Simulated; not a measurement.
# Pt3Mg3I3, r2SCAN: a self-consistent calculation at fixed positions

Program: an electronic-structure code (development build), plane waves with its own PAW datasets. The cell is a known structure type with other elements put in, at an estimated volume. It was generated, and needn't be a real material.

## Input

Lengths are in Å, energies in eV and positions fractional. Keys for the starting density, mixing and convergence are left out.

```yaml
crystal:
  lattice:
    - [8.120706, 0.0, 0.0]
    - [-4.060353, 7.03274, 0.0]
    - [0.0, 0.0, 4.462918]
  atoms:
    - { symbol: Pt, position: [0.3333, 0.6667, 0.5] }
    - { symbol: Pt, position: [0.6667, 0.3333, 0.5] }
    - { symbol: Mg, position: [0.2414, 0.0, 0.5] }
    - { symbol: Mg, position: [0.7586, 0.7586, 0.5] }
    - { symbol: Mg, position: [0.0, 0.2414, 0.5] }
    - { symbol: Pt, position: [0.0, 0.0, 0.0] }
    - { symbol: I, position: [0.58663, 0.0, 0.0] }
    - { symbol: I, position: [0.41337, 0.41337, 0.0] }
    - { symbol: I, position: [0.0, 0.58663, 0.0] }
kpoints:
  mp_grid: { grid: [3, 3, 4], shift: [0.0, 0.0, 0.5] }
magnetization:
  spin_polarized: false
scf:
  occupations: { method: fermi_dirac, width: 0.0135 }
  lower_state_search: "off"
hamiltonian:
  pseudopotentials: { kind: paw }
  xc: r2scan
basis:
  ecutwfc: 500
```

## Result

- Free energy: -65972.2063 eV per cell, -7330.2451 eV per atom (its zero depends on the PAW datasets)
- Energy extrapolated to zero smearing: -65972.2041 eV per cell
- Valence electrons: 135
- k-points at the start of the run: 8
- Spin: not polarised

Electrons near each atom are the smooth valence density's integral over a sphere (radii in Å: Pt 1.40, Mg 1.40, I 1.40). The spheres may overlap, only waves up to 11 Å⁻¹ are summed, and the values aren't ionic charges.

| Atom | Electrons |
|---|---|
| Pt 1 | 16.69 |
| Pt 2 | 16.69 |
| Mg 3 | 8.59 |
| Mg 4 | 8.59 |
| Mg 5 | 8.59 |
| Pt 6 | 16.83 |
| I 7 | 14.95 |
| I 8 | 14.95 |
| I 9 | 14.95 |

Long-wave Fourier components of the smooth valence density, as its integral over the cell times exp(-iG·r), in electrons:

| h k l | d, Å | Re | Im |
|---|---|---|---|
| 0 1 0 | 7.033 | -0.73 | 0.00 |
| 1 0 0 | 7.033 | -0.73 | 0.00 |
| 1 -1 0 | 7.033 | -0.75 | 0.00 |
| 0 0 1 | 4.463 | 0.83 | 0.00 |
| 1 1 0 | 4.060 | 18.4 | 9.13 |
| 1 -2 0 | 4.060 | 18.4 | 9.13 |
| 2 -1 0 | 4.060 | 18.4 | -9.13 |
| 0 1 1 | 3.768 | 9.04 | 0.00 |
| 0 1 -1 | 3.768 | 9.04 | 0.00 |
| 1 0 1 | 3.768 | 9.04 | 0.00 |
| 1 0 -1 | 3.768 | 9.04 | 0.00 |
| 1 -1 1 | 3.768 | 9.05 | 0.00 |
| 1 -1 -1 | 3.768 | 9.05 | 0.00 |
| 0 2 0 | 3.516 | 14.7 | 0.00 |

This state isn't known to be the ground state.
